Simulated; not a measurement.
# Ni3Nb, r2SCAN: a self-consistent calculation at fixed positions

Program: an electronic-structure code (development build), plane waves with its own PAW datasets. The cell is a crystal's, with a point defect. It was generated, and needn't be a real material.

## Input

Lengths are in Å, energies in eV and positions fractional. Keys for the starting density, mixing and convergence are left out.

```yaml
crystal:
  lattice:
    - [0.003072, 3.711645, -0.004466]
    - [3.699208, 0.003072, -0.009096]
    - [1.860449, 1.86193, -3.811889]
  atoms:
    - { symbol: Ni, position: [0.969814, 0.993607, 0.982443] }
    - { symbol: Nb, position: [0.510663, 0.498929, 0.998132] }
    - { symbol: Ni, position: [0.705969, 0.220974, 0.52459] }
    - { symbol: Ni, position: [0.218281, 0.715198, 0.534531] }
kpoints:
  mp_grid: { grid: [5, 5, 5], shift: [0.0, 0.0, 0.0] }
magnetization:
  spin_polarized: false
scf:
  occupations: { method: fermi_dirac, width: 0.014 }
  lower_state_search: "off"
hamiltonian:
  pseudopotentials: { kind: paw }
  xc: r2scan
basis:
  ecutwfc: 500
```

## Result

- Free energy: -22100.1879 eV per cell, -5525.0470 eV per atom (its zero depends on the PAW datasets)
- Energy extrapolated to zero smearing: -22100.1874 eV per cell
- Valence electrons: 67
- k-points at the start of the run: 63
- Spin: not polarised

Electrons near each atom are the smooth valence density's integral over a sphere (radii in Å: Ni 1.38, Nb 1.40). The spheres may overlap, only waves up to 11 Å⁻¹ are summed, and the values aren't ionic charges.

| Atom | Electrons |
|---|---|
| Ni 1 | 17.88 |
| Nb 2 | 11.40 |
| Ni 3 | 17.86 |
| Ni 4 | 17.87 |

Long-wave Fourier components of the smooth valence density, as the integral over the cell of the density times exp(-iG·r), in electrons:

| h k l | d, Å | Re | Im |
|---|---|---|---|
| 0 0 1 | 3.805 | -6.16 | 7.33 |
| 1 0 1 | 3.339 | 8.17 | 4.77 |
| 0 1 1 | 3.333 | 6.26 | 2.00 |
| 1 0 0 | 3.333 | 5.48 | 2.99 |
| 0 1 0 | 3.321 | 6.28 | 0.44 |
| 1 1 1 | 2.622 | -6.90 | -2.38 |
| 1 -1 0 | 2.618 | -7.11 | 0.52 |
| 1 1 2 | 2.164 | 36.4 | 6.17 |
| 1 -1 -1 | 2.159 | 37.0 | 5.02 |
| 1 -1 1 | 2.155 | 36.8 | -0.69 |
| 1 1 0 | 2.154 | 35.0 | 11.7 |
| 0 1 2 | 2.097 | 7.44 | 2.51 |
| 1 0 2 | 2.097 | 3.77 | 4.82 |
| 1 0 -1 | 2.092 | 6.96 | 1.29 |

This state isn't known to be the ground state. Spin polarisation was switched off, and a magnetic state may lie much lower.
